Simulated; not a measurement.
# Be2Li2Sn2Br, a composed functional: a self-consistent calculation at fixed positions

Program: an electronic-structure code (development build), plane waves with its own PAW datasets. The cell is a crystal's, with a point defect. It was generated, and needn't be a real material.

## Input

Lengths are in Å, energies in eV and positions fractional. Keys for the starting density, mixing and convergence are left out.

```yaml
crystal:
  lattice:
    - [4.597278, -0.000633, 0.001146]
    - [-2.299187, 3.986347, 0.00071]
    - [0.001859, 0.002403, 7.467209]
  atoms:
    - { symbol: Be, position: [0.389681, 0.628625, 0.008712] }
    - { symbol: Be, position: [0.672416, 0.32611, 0.503136] }
    - { symbol: Li, position: [0.017492, 0.973901, 0.150274] }
    - { symbol: Li, position: [0.94788, 0.962227, 0.648683] }
    - { symbol: Sn, position: [0.355019, 0.687285, 0.359855] }
    - { symbol: Sn, position: [0.679313, 0.345634, 0.912005] }
    - { symbol: Br, position: [0.465055, 0.644414, 0.742325] }
kpoints:
  mp_grid: { grid: [5, 5, 3], shift: [0.0, 0.5, 0.5] }
magnetization:
  spin_polarized: false
scf:
  occupations: { method: cold, width: 0.2253 }
  lower_state_search: "off"
hamiltonian:
  pseudopotentials: { kind: paw }
  xc: { exchange: { b88: 0.86, pbe: 0.14 }, correlation: pbesol }
basis:
  ecutwfc: 420
```

## Result

- Free energy: -15496.2159 eV per cell, -2213.7451 eV per atom (its zero depends on the PAW datasets)
- Energy extrapolated to zero smearing: -15496.2199 eV per cell
- Valence electrons: 45
- k-points at the start of the run: 38
- Spin: not polarised

Electrons near each atom are the smooth valence density's integral over a sphere (radii in Å: Be 1.31, Li 1.40, Sn 1.40, Br 1.40). The spheres may overlap, only waves up to 11 Å⁻¹ are summed, and the values aren't ionic charges.

| Atom | Electrons |
|---|---|
| Be 1 | 2.09 |
| Be 2 | 1.38 |
| Li 3 | 2.52 |
| Li 4 | 3.00 |
| Sn 5 | 12.23 |
| Sn 6 | 12.41 |
| Br 7 | 6.49 |

Long-wave Fourier components of the smooth valence density, as its integral over the cell times exp(-iG·r), in electrons:

| h k l | d, Å | Re | Im |
|---|---|---|---|
| 0 0 1 | 7.467 | 2.40 | 2.74 |
| 0 1 0 | 3.986 | -9.09 | 5.02 |
| 1 -1 0 | 3.983 | -4.55 | 3.67 |
| 1 0 0 | 3.982 | -11.6 | 0.93 |
| 0 0 2 | 3.734 | -0.75 | 13.6 |
| 0 1 1 | 3.517 | 5.36 | -13.1 |
| 0 1 -1 | 3.515 | -9.98 | -8.70 |
| 1 0 1 | 3.515 | -9.87 | 8.81 |
| 1 -1 1 | 3.514 | 5.89 | -8.53 |
| 1 -1 -1 | 3.514 | -7.21 | -13.7 |
| 1 0 -1 | 3.513 | 10.2 | 11.3 |
| 0 1 2 | 2.726 | -1.68 | -15.8 |
| 1 0 2 | 2.725 | 0.35 | -5.80 |
| 1 -1 2 | 2.724 | -3.71 | -16.4 |

This state isn't known to be the ground state.
